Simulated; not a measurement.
# SmP, PBE: a self-consistent calculation at fixed positions

Program: an electronic-structure code (development build), plane waves with its own PAW datasets. The cell is strained, with displaced atoms. It was generated, and needn't be a real material.

## Input

Lengths are in Å, energies in eV and positions fractional. Keys for the starting density, mixing and convergence are left out.

```yaml
crystal:
  lattice:
    - [0.012148, 2.952111, 2.931365]
    - [2.932189, 0.01863, 2.924883]
    - [2.929636, 2.943076, 0.021183]
  atoms:
    - { symbol: Sm, position: [0.030538, 0.930536, 0.961882] }
    - { symbol: P, position: [0.500635, 0.52352, 0.573054] }
kpoints:
  mp_grid: { grid: [5, 5, 5], shift: [0.0, 0.5, 0.0] }
magnetization:
  spin_polarized: false
scf:
  occupations: { method: fermi_dirac }
  lower_state_search: "off"
hamiltonian:
  pseudopotentials: { kind: paw }
  xc: pbe
basis:
  ecutwfc: 420
```

## Result

- Free energy: -8997.6089 eV per cell, -4498.8045 eV per atom (its zero depends on the PAW datasets)
- Energy extrapolated to zero smearing: -8997.2247 eV per cell
- Valence electrons: 21
- k-points at the start of the run: 63
- Spin: not polarised

Electrons near each atom are the smooth valence density's integral over a sphere (radii in Å: Sm 1.40, P 1.39). The spheres may overlap, only waves up to 11 Å⁻¹ are summed, and the values aren't ionic charges.

| Atom | Electrons |
|---|---|
| Sm 1 | 13.84 |
| P 2 | 4.73 |

Long-wave Fourier components of the smooth valence density, as its integral over the cell times exp(-iG·r), in electrons:

| h k l | d, Å | Re | Im |
|---|---|---|---|
| 1 1 1 | 3.400 | 6.64 | 5.94 |
| 1 0 0 | 3.381 | 7.11 | -1.85 |
| 0 1 0 | 3.371 | 6.40 | 4.45 |
| 0 0 1 | 3.367 | 7.25 | 3.36 |
| 1 0 1 | 2.938 | 10.0 | -0.41 |
| 0 1 1 | 2.925 | 7.90 | 4.19 |
| 1 1 0 | 2.917 | 9.90 | 1.75 |
| 2 1 1 | 2.080 | 5.56 | 1.32 |
| 1 1 2 | 2.076 | 4.20 | 3.23 |
| 1 2 1 | 2.071 | 3.50 | 4.00 |
| 1 -1 0 | 2.070 | 4.67 | -3.07 |
| 0 1 -1 | 2.061 | 5.63 | 1.17 |
| 1 0 -1 | 2.060 | 5.12 | -2.05 |
| 2 1 2 | 1.777 | 3.51 | 2.12 |

This state isn't known to be the ground state.
